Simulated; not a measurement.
# Ga2O5La2, Hartree-Fock: a self-consistent calculation at fixed positions

Program: an electronic-structure code (development build), plane waves with its own PAW datasets. The cell is a crystal's, with a point defect. It was generated, and needn't be a real material.

## Input

Lengths are in Å, energies in eV and positions fractional. Keys for the starting density, mixing and convergence are left out.

```yaml
crystal:
  lattice:
    - [2.832943, 1.604494, 4.579235]
    - [-2.827891, 1.604617, 4.576065]
    - [0.002632, -3.252514, 4.593164]
  atoms:
    - { symbol: Ga, position: [0.002489, 0.045357, 0.971024] }
    - { symbol: Ga, position: [0.513894, 0.500929, 0.502524] }
    - { symbol: O, position: [0.285868, 0.808457, 0.650491] }
    - { symbol: O, position: [0.684283, 0.248733, 0.822546] }
    - { symbol: O, position: [0.19737, 0.315995, 0.733513] }
    - { symbol: O, position: [0.768199, 0.177193, 0.275347] }
    - { symbol: O, position: [0.32175, 0.730669, 0.210342] }
    - { symbol: La, position: [0.249109, 0.24743, 0.240242] }
    - { symbol: La, position: [0.74333, 0.759103, 0.756764] }
kpoints:
  mp_grid: { grid: [2, 2, 2], shift: [0, 0, 0] }
magnetization:
  spin_polarized: false
scf:
  occupations: { method: fermi_dirac }
hamiltonian:
  pseudopotentials: { kind: paw }
  xc: hf
total_charge: -2
basis:
  ecutwfc: 420
```

## Result

The hybrid ran on the mesh above. Its free energy and density were then corrected to a 4×4×4 mesh, by adding the change that a PBE run showed between the two meshes.

- Free energy: -22622.4346 eV per cell, -2513.6038 eV per atom (its zero depends on the PAW datasets)
- Valence electrons: 80
- k-points at the start of the run: 8
- Spin: not polarised

Electrons near each atom are the smooth valence density's integral over a sphere (radii in Å: Ga 1.40, O 0.95, La 1.40). The spheres may overlap, only waves up to 11 Å⁻¹ are summed, and the values aren't ionic charges.

| Atom | Electrons |
|---|---|
| Ga 1 | 13.11 |
| Ga 2 | 12.84 |
| O 3 | 5.92 |
| O 4 | 5.95 |
| O 5 | 5.94 |
| O 6 | 5.93 |
| O 7 | 5.88 |
| La 8 | 8.17 |
| La 9 | 8.13 |

Long-wave Fourier components of the smooth valence density, as its integral over the cell times exp(-iG·r), in electrons:

| h k l | d, Å | Re | Im |
|---|---|---|---|
| 1 0 0 | 4.605 | -3.36 | -3.83 |
| 0 1 0 | 4.602 | 1.44 | -7.31 |
| 0 0 1 | 4.589 | -0.32 | 5.86 |
| 1 1 1 | 4.583 | -0.27 | -4.83 |
| 1 0 1 | 3.993 | 13.3 | 4.21 |
| 0 1 1 | 3.989 | 13.7 | -5.72 |
| 1 1 0 | 3.955 | 22.1 | -4.30 |
| 1 -1 0 | 2.830 | 11.6 | 6.96 |
| 1 1 2 | 2.814 | 12.6 | -1.21 |
| 0 1 -1 | 2.811 | 17.5 | -4.36 |
| 1 0 -1 | 2.811 | 18.8 | 0.33 |
| 2 1 1 | 2.809 | 20.6 | -3.96 |
| 1 2 1 | 2.807 | 20.5 | -4.00 |
| 1 -1 1 | 2.409 | 2.63 | 6.65 |

This state isn't known to be the ground state.
